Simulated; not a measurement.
# Sb2Be2Na2, r2SCAN: a self-consistent calculation at fixed positions

Program: an electronic-structure code (development build), plane waves with its own PAW datasets. The cell is a slab in vacuum. It was generated, and needn't be a real material.

## Input

Lengths are in Å, energies in eV and positions fractional. Keys for the starting density, mixing and convergence are left out.

```yaml
crystal:
  lattice:
    - [4.141109, 0.0, 0.0]
    - [2.716741, 10.078932, 0.0]
    - [0.0, 0.0, 19.28127305]
  atoms:
    - { symbol: Sb, position: [0.732165, 0.772113, 0.44084226] }
    - { symbol: Sb, position: [0.483363, 0.28954, 0.47192699] }
    - { symbol: Be, position: [0.958998, 0.336197, 0.53277169] }
    - { symbol: Be, position: [0.701908, 0.85762, 0.55915774] }
    - { symbol: Na, position: [0.092673, 0.032457, 0.45735283] }
    - { symbol: Na, position: [0.334093, 0.597146, 0.54864036] }
kpoints:
  mp_grid: { grid: [5, 2, 1], shift: [0.5, 0.5, 0.0] }
magnetization:
  spin_polarized: false
scf:
  occupations: { method: fermi_dirac }
  lower_state_search: "off"
hamiltonian:
  pseudopotentials: { kind: paw }
  xc: r2scan
efield:
  axis: 3
  dipole_correction: true
basis:
  ecutwfc: 500
```

## Result

- Free energy: -16158.0616 eV per cell, -2693.0103 eV per atom (its zero depends on the PAW datasets)
- Energy extrapolated to zero smearing: -16158.0141 eV per cell
- Valence electrons: 52
- k-points at the start of the run: 5
- Spin: not polarised

Electrons near each atom are the smooth valence density's integral over a sphere (radii in Å: Sb 1.40, Be 1.31, Na 1.40). The spheres may overlap, only waves up to 11 Å⁻¹ are summed, and the values aren't ionic charges.

| Atom | Electrons |
|---|---|
| Sb 1 | 12.99 |
| Sb 2 | 13.13 |
| Be 3 | 1.49 |
| Be 4 | 1.26 |
| Na 5 | 8.17 |
| Na 6 | 8.15 |

Long-wave Fourier components of the smooth valence density, as its integral over the cell times exp(-iG·r), in electrons:

| h k l | d, Å | Re | Im |
|---|---|---|---|
| 0 0 1 | 19.281 | -49.0 | -6.59 |
| 0 1 0 | 10.079 | 0.06 | 3.29 |
| 0 0 2 | 9.641 | 41.0 | 12.1 |
| 0 1 1 | 8.932 | 0.65 | -6.30 |
| 0 1 -1 | 8.932 | -0.51 | 1.72 |
| 0 1 2 | 6.967 | -1.07 | 7.18 |
| 0 1 -2 | 6.967 | 0.32 | -7.94 |
| 0 0 3 | 6.427 | -29.8 | -15.8 |
| 0 1 3 | 5.419 | 0.75 | -6.38 |
| 0 1 -3 | 5.419 | 0.66 | 14.1 |
| 0 2 0 | 5.040 | -13.6 | 1.10 |
| 0 2 1 | 4.876 | 15.7 | 3.68 |
| 0 2 -1 | 4.876 | 9.67 | -5.62 |
| 0 0 4 | 4.820 | 17.7 | 17.2 |

This state isn't known to be the ground state.
